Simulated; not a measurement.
# Cs3Se2O8H, r2SCAN: a self-consistent calculation at fixed positions

Program: an electronic-structure code (development build), plane waves with its own PAW datasets. The cell is a slab in vacuum. It was generated, and needn't be a real material.

## Input

Lengths are in Å, energies in eV and positions fractional. Keys for the starting density, mixing and convergence are left out.

```yaml
crystal:
  lattice:
    - [6.218773, 0.0, 0.0]
    - [2.739328, 7.709721, 0.0]
    - [0.0, 0.0, 21.25279718]
  atoms:
    - { symbol: Cs, position: [0.040439, 0.015129, 0.39994735] }
    - { symbol: Cs, position: [0.322551, 0.434705, 0.44800184] }
    - { symbol: Cs, position: [0.169706, 0.730889, 0.60005265] }
    - { symbol: Se, position: [0.651685, 0.835382, 0.50210554] }
    - { symbol: Se, position: [0.854389, 0.323641, 0.54259175] }
    - { symbol: O, position: [0.6185, 0.412733, 0.57289331] }
    - { symbol: O, position: [0.649763, 0.812365, 0.57871707] }
    - { symbol: O, position: [0.895569, 0.743837, 0.47695138] }
    - { symbol: O, position: [0.855048, 0.365167, 0.46613004] }
    - { symbol: O, position: [0.589451, 0.053995, 0.49468783] }
    - { symbol: O, position: [0.899345, 0.127858, 0.55193375] }
    - { symbol: O, position: [0.455916, 0.787177, 0.47108791] }
    - { symbol: O, position: [0.061465, 0.371239, 0.57685571] }
    - { symbol: H, position: [0.757589, 0.085188, 0.52478265] }
kpoints:
  mp_grid: { grid: [3, 3, 1], shift: [0.5, 0.0, 0.0] }
magnetization:
  spin_polarized: false
scf:
  occupations: { method: fermi_dirac }
  lower_state_search: "off"
hamiltonian:
  pseudopotentials: { kind: paw }
  xc: r2scan
efield:
  axis: 3
  dipole_correction: true
  amplitude: -0.234
basis:
  ecutwfc: 500
```

## Result

- Free energy: -32574.0069 eV per cell, -2326.7148 eV per atom (its zero depends on the PAW datasets)
- Energy extrapolated to zero smearing: -32574.0069 eV per cell
- Valence electrons: 108
- k-points at the start of the run: 5
- Spin: not polarised

Electrons near each atom are the smooth valence density's integral over a sphere (radii in Å: Cs 1.40, Se 1.40, O 0.95, H 0.66). The spheres may overlap, only waves up to 11 Å⁻¹ are summed, and the values aren't ionic charges.

| Atom | Electrons |
|---|---|
| Cs 1 | 6.68 |
| Cs 2 | 6.68 |
| Cs 3 | 6.68 |
| Se 4 | 19.03 |
| Se 5 | 19.23 |
| O 6 | 5.94 |
| O 7 | 5.79 |
| O 8 | 5.96 |
| O 9 | 5.80 |
| O 10 | 5.81 |
| O 11 | 6.06 |
| O 12 | 5.94 |
| O 13 | 5.79 |
| H 14 | 0.74 |

Long-wave Fourier components of the smooth valence density, as its integral over the cell times exp(-iG·r), in electrons:

| h k l | d, Å | Re | Im |
|---|---|---|---|
| 0 0 1 | 21.253 | -99.9 | 8.83 |
| 0 0 2 | 10.626 | 78.5 | -15.4 |
| 0 1 0 | 7.710 | 1.19 | 1.77 |
| 0 1 1 | 7.248 | -0.23 | -6.78 |
| 0 1 -1 | 7.248 | -2.07 | 3.88 |
| 0 0 3 | 7.084 | -51.2 | 18.0 |
| 0 1 2 | 6.240 | -1.96 | 9.20 |
| 0 1 -2 | 6.240 | 4.74 | -7.20 |
| 1 0 0 | 5.860 | 6.89 | 29.2 |
| 1 1 0 | 5.668 | -1.54 | -13.3 |
| 1 0 1 | 5.649 | -10.1 | -28.0 |
| 1 0 -1 | 5.649 | 0.47 | -30.7 |
| 1 1 1 | 5.477 | 6.35 | 13.1 |
| 1 1 -1 | 5.477 | 0.69 | 12.3 |

This state isn't known to be the ground state.
